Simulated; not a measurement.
# Rh6As4Mg, a composed functional: a self-consistent calculation at fixed positions

Program: an electronic-structure code (development build), plane waves with its own PAW datasets. The cell is a known structure type with other elements put in, then strained and with its atoms displaced. It was generated, and needn't be a real material.

## Input

Lengths are in Å, energies in eV and positions fractional. Keys for the starting density, mixing and convergence are left out.

```yaml
crystal:
  lattice:
    - [3.646674, 6.318138, 0.000253]
    - [-3.645697, 6.317574, -0.000378]
    - [0.000316, -3.6e-05, 3.649359]
  atoms:
    - { symbol: Rh, position: [0.170432, 0.631857, 0.504514] }
    - { symbol: Rh, position: [0.620727, 0.178344, 0.525449] }
    - { symbol: Rh, position: [0.199739, 0.182957, 0.499817] }
    - { symbol: Rh, position: [0.522703, 0.938243, 0.012188] }
    - { symbol: Rh, position: [0.918502, 0.550538, 0.990246] }
    - { symbol: Rh, position: [0.531919, 0.533159, 0.978912] }
    - { symbol: As, position: [0.31476, 0.338064, 0.951373] }
    - { symbol: Mg, position: [0.000148, 0.016781, 0.976183] }
    - { symbol: As, position: [0.821461, 0.368438, 0.487054] }
    - { symbol: As, position: [0.370863, 0.804648, 0.501301] }
    - { symbol: As, position: [0.798046, 0.817673, 0.493111] }
kpoints:
  mp_grid: { grid: [3, 3, 5], shift: [0.0, 0.0, 0.0] }
magnetization:
  spin_polarized: false
scf:
  occupations: { method: fermi_dirac }
  lower_state_search: "off"
hamiltonian:
  pseudopotentials: { kind: paw }
  xc:
    exchange: { pbe: { weight: 1.0, kappa: 0.722, mu: 0.2617 } }
    correlation: pbe
basis:
  ecutwfc: 420
```

## Result

- Free energy: -60018.2796 eV per cell, -5456.2072 eV per atom (its zero depends on the PAW datasets)
- Energy extrapolated to zero smearing: -60018.1998 eV per cell
- Valence electrons: 172
- k-points at the start of the run: 23
- Spin: not polarised

Electrons near each atom are the smooth valence density's integral over a sphere (radii in Å: Rh 1.40, As 1.40, Mg 1.40). The spheres may overlap, only waves up to 11 Å⁻¹ are summed, and the values aren't ionic charges.

| Atom | Electrons |
|---|---|
| Rh 1 | 16.50 |
| Rh 2 | 16.49 |
| Rh 3 | 16.57 |
| Rh 4 | 16.49 |
| Rh 5 | 16.48 |
| Rh 6 | 16.39 |
| As 7 | 14.55 |
| Mg 8 | 8.89 |
| As 9 | 14.45 |
| As 10 | 14.55 |
| As 11 | 14.68 |

Long-wave Fourier components of the smooth valence density, as its integral over the cell times exp(-iG·r), in electrons:

| h k l | d, Å | Re | Im |
|---|---|---|---|
| 1 1 0 | 6.318 | -15.2 | 0.47 |
| 1 0 0 | 6.316 | -11.5 | -1.81 |
| 0 1 0 | 6.316 | -9.83 | -0.05 |
| 0 0 1 | 3.649 | -15.3 | 7.01 |
| 2 1 0 | 3.647 | -7.19 | 0.67 |
| 1 2 0 | 3.647 | -9.09 | -0.04 |
| 1 -1 0 | 3.646 | -9.08 | -0.38 |
| 1 1 -1 | 3.160 | -5.32 | -5.12 |
| 1 0 1 | 3.160 | -7.63 | -0.45 |
| 1 1 1 | 3.160 | -14.0 | -2.01 |
| 0 1 -1 | 3.160 | -15.5 | 3.65 |
| 1 0 -1 | 3.160 | -12.9 | 3.20 |
| 0 1 1 | 3.160 | -8.24 | -1.29 |
| 2 2 0 | 3.159 | 1.90 | -11.1 |

This state isn't known to be the ground state.
